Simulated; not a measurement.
# YPd2Sn, r2SCAN with spin-orbit coupling: a self-consistent calculation at fixed positions

Program: an electronic-structure code (development build), plane waves with its own PAW datasets. The cell matches entry 1523933 of the Crystallography Open Database, at 1.012 times its volume per atom.

## Input

Lengths are in Å, energies in eV and positions fractional. Keys for the starting density, mixing and convergence are left out.

```yaml
crystal:
  lattice:
    - [0.0, 3.373493, 3.373493]
    - [3.373493, 0.0, 3.373493]
    - [3.373493, 3.373493, 0.0]
  atoms:
    - { symbol: "Y", position: [0.5, 0.5, 0.5] }
    - { symbol: Pd, position: [0.25, 0.25, 0.25] }
    - { symbol: Pd, position: [0.75, 0.75, 0.75] }
    - { symbol: Sn, position: [0.0, 0.0, 0.0] }
kpoints:
  mp_grid: { grid: [5, 5, 5], shift: [0.0, 0.0, 0.0] }
magnetization:
  noncollinear: true
  spin_orbit: true
scf:
  occupations: { method: fermi_dirac, width: 0.0272 }
hamiltonian:
  pseudopotentials: { kind: paw_fr }
  xc: r2scan
basis:
  ecutwfc: 500
```

## Result

- Free energy: -23843.9574 eV per cell, -5960.9893 eV per atom (its zero depends on the PAW datasets)
- Energy extrapolated to zero smearing: -23843.9526 eV per cell
- Valence electrons: 61
- k-points at the start of the run: 10
- Spin: spinor wavefunctions, with every site's spin moment under 0.01 μB

Electrons near each atom are the smooth valence density's integral over a sphere (radii in Å: Y 1.40, Pd 1.40, Sn 1.40). The spheres may overlap, only waves up to 11 Å⁻¹ are summed, and the values aren't ionic charges.

| Atom | Electrons |
|---|---|
| Y 1 | 8.92 |
| Pd 2 | 17.37 |
| Pd 3 | 17.37 |
| Sn 4 | 12.31 |

Long-wave Fourier components of the smooth valence density, as its integral over the cell times exp(-iG·r), in electrons:

| h k l | d, Å | Re | Im |
|---|---|---|---|
| 0 1 0 | 3.895 | 3.13 | 0.00 |
| 1 0 0 | 3.895 | 3.13 | 0.00 |
| 0 0 1 | 3.895 | 3.13 | 0.00 |
| 1 1 1 | 3.895 | 3.13 | 0.00 |
| 1 1 0 | 3.373 | -10.6 | 0.00 |
| 0 1 1 | 3.373 | -10.6 | 0.00 |
| 1 0 1 | 3.373 | -10.6 | 0.00 |
| 1 -1 0 | 2.385 | 29.0 | 0.00 |
| 0 1 -1 | 2.385 | 29.0 | 0.00 |
| 1 0 -1 | 2.385 | 29.0 | 0.00 |
| 1 2 1 | 2.385 | 29.0 | 0.00 |
| 2 1 1 | 2.385 | 29.0 | 0.00 |
| 1 1 2 | 2.385 | 29.0 | 0.00 |
| 0 2 1 | 2.034 | 2.39 | 0.00 |

This state isn't known to be the ground state.
